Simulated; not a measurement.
# InRb2Cl6Na, revPBE: a self-consistent calculation at fixed positions

Program: an electronic-structure code (development build), plane waves with its own PAW datasets. The cell is a known structure type with other elements put in, at an estimated volume. It was generated, and needn't be a real material.

## Input

Lengths are in Å, energies in eV and positions fractional. Keys for the starting density, mixing and convergence are left out.

```yaml
crystal:
  lattice:
    - [0.0, 5.155391, 5.155391]
    - [5.155391, 0.0, 5.155391]
    - [5.155391, 5.155391, 0.0]
  atoms:
    - { symbol: In, position: [0.5, 0.5, 0.5] }
    - { symbol: Rb, position: [0.25, 0.25, 0.25] }
    - { symbol: Rb, position: [0.75, 0.75, 0.75] }
    - { symbol: Cl, position: [0.73859, 0.26141, 0.26141] }
    - { symbol: Cl, position: [0.26141, 0.73859, 0.26141] }
    - { symbol: Cl, position: [0.26141, 0.73859, 0.73859] }
    - { symbol: Cl, position: [0.73859, 0.26141, 0.73859] }
    - { symbol: Cl, position: [0.26141, 0.26141, 0.73859] }
    - { symbol: Cl, position: [0.73859, 0.73859, 0.26141] }
    - { symbol: Na, position: [0.0, 0.0, 0.0] }
kpoints:
  mp_grid: { grid: [3, 3, 3], shift: [0.0, 0.0, 0.0] }
magnetization:
  spin_polarized: false
scf:
  occupations: { method: gaussian, width: 0.1242 }
  lower_state_search: "off"
hamiltonian:
  pseudopotentials: { kind: paw }
  xc: revpbe
basis:
  ecutwfc: 420
```

## Result

- Free energy: -20145.6399 eV per cell, -2014.5640 eV per atom (its zero depends on the PAW datasets)
- Energy extrapolated to zero smearing: -20145.6399 eV per cell
- Valence electrons: 82
- k-points at the start of the run: 4
- Spin: not polarised

Electrons near each atom are the smooth valence density's integral over a sphere (radii in Å: In 1.40, Rb 1.40, Cl 1.28, Na 1.40). The spheres may overlap, only waves up to 11 Å⁻¹ are summed, and the values aren't ionic charges.

| Atom | Electrons |
|---|---|
| In 1 | 11.53 |
| Rb 2 | 7.44 |
| Rb 3 | 7.44 |
| Cl 4 | 6.28 |
| Cl 5 | 6.28 |
| Cl 6 | 6.28 |
| Cl 7 | 6.28 |
| Cl 8 | 6.28 |
| Cl 9 | 6.28 |
| Na 10 | 8.31 |

Long-wave Fourier components of the smooth valence density, as its integral over the cell times exp(-iG·r), in electrons:

| h k l | d, Å | Re | Im |
|---|---|---|---|
| 0 0 1 | 5.953 | -5.40 | 0.00 |
| 0 1 0 | 5.953 | -5.40 | 0.00 |
| 1 0 0 | 5.953 | -5.40 | 0.00 |
| 1 1 1 | 5.953 | -5.40 | 0.00 |
| 0 1 1 | 5.155 | 16.3 | 0.00 |
| 1 0 1 | 5.155 | 16.3 | 0.00 |
| 1 1 0 | 5.155 | 16.3 | 0.00 |
| 0 1 -1 | 3.645 | 17.2 | 0.00 |
| 1 0 -1 | 3.645 | 17.2 | 0.00 |
| 1 1 2 | 3.645 | 17.2 | 0.00 |
| 1 2 1 | 3.645 | 17.2 | 0.00 |
| 1 -1 0 | 3.645 | 17.2 | 0.00 |
| 2 1 1 | 3.645 | 17.2 | 0.00 |
| 0 1 2 | 3.109 | -0.44 | 0.00 |

This state isn't known to be the ground state.
